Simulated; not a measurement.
# CoF6Pt, PBE +U: a self-consistent calculation at fixed positions

Program: an electronic-structure code (development build), plane waves with its own PAW datasets. The cell is a known structure type with other elements put in, then strained and with its atoms displaced. It was generated, and needn't be a real material.

## Input

Lengths are in Å, energies in eV and positions fractional. Keys for the starting density, mixing and convergence are left out.

```yaml
crystal:
  lattice:
    - [4.849248, 0.005719, -0.045421]
    - [-2.419671, 4.274688, 0.021483]
    - [-2.464985, 1.421678, 4.602164]
  atoms:
    - { symbol: Co, position: [0.502485, 0.518454, 0.494406] }
    - { symbol: F, position: [0.252174, 0.127178, 0.754353] }
    - { symbol: F, position: [0.885104, 0.367815, 0.758632] }
    - { symbol: F, position: [0.632006, 0.760599, 0.758427] }
    - { symbol: F, position: [0.76199, 0.888255, 0.246979] }
    - { symbol: F, position: [0.119659, 0.631609, 0.247283] }
    - { symbol: F, position: [0.36934, 0.238225, 0.246808] }
    - { symbol: Pt, position: [0.007911, 0.003885, 0.017277] }
kpoints:
  mp_grid: { grid: [5, 5, 4], shift: [0.0, 0.0, 0.0] }
magnetization:
  spin_polarized: true
scf:
  occupations: { method: gaussian, width: 0.0881 }
hamiltonian:
  pseudopotentials: { kind: paw }
  xc: pbe
  hubbard:
    projectors: all-electron-ortho-atomic
    sites: [{ species: Co, l: d, u_eff: 1.06 }]
basis:
  ecutwfc: 420
```

## Result

- Free energy: -22493.4688 eV per cell, -2811.6836 eV per atom (its zero depends on the PAW datasets)
- Energy extrapolated to zero smearing: -22493.4688 eV per cell
- Valence electrons: 77
- k-points at the start of the run: 51
- Spin: collinear
- Total spin moment of the cell: about 3.0 μB

Electrons near each atom are the smooth valence density's integral over a sphere (radii in Å: Co 1.39, F 0.96, Pt 1.40). The spheres may overlap, only waves up to 11 Å⁻¹ are summed, and the values aren't ionic charges. The spin moments are the program's own, from other spheres that don't overlap.

| Atom | Electrons | Spin moment, μB |
|---|---|---|
| Co 1 | 16.87 | 2.46 |
| F 2 | 6.74 | 0.04 |
| F 3 | 6.79 | 0.03 |
| F 4 | 6.76 | 0.04 |
| F 5 | 6.82 | 0.04 |
| F 6 | 6.81 | 0.05 |
| F 7 | 6.84 | 0.03 |
| Pt 8 | 18.29 | 0.04 |

Eigenvalues of the Hubbard occupation matrices (spin up; spin down):

- Co 1 3d: 0.97 0.97 1.00 1.00 1.00; 0.08 0.12 0.14 0.97 0.98

Long-wave Fourier components of the smooth valence density, as the integral over the cell of the density times exp(-iG·r), in electrons:

| h k l | d, Å | Re | Im |
|---|---|---|---|
| 0 0 1 | 4.579 | 0.58 | -1.94 |
| 0 1 0 | 4.085 | 0.79 | 0.84 |
| 1 -1 -1 | 4.047 | 0.53 | 0.16 |
| 1 0 0 | 4.018 | 0.22 | -0.55 |
| 0 1 1 | 3.630 | 30.3 | -3.11 |
| 1 0 -1 | 3.624 | 30.3 | 0.65 |
| 1 -1 0 | 3.567 | 29.9 | 1.20 |
| 1 -1 -2 | 2.683 | 17.3 | 2.13 |
| 0 1 -1 | 2.679 | 16.7 | -0.61 |
| 1 0 1 | 2.643 | 16.8 | -1.36 |
| 1 1 0 | 2.461 | 5.82 | -1.50 |
| 1 -2 -1 | 2.456 | 6.16 | 2.91 |
| 2 -1 -1 | 2.424 | 6.25 | 1.16 |
| 1 0 -2 | 2.320 | -3.13 | 2.36 |

This state isn't known to be the ground state.
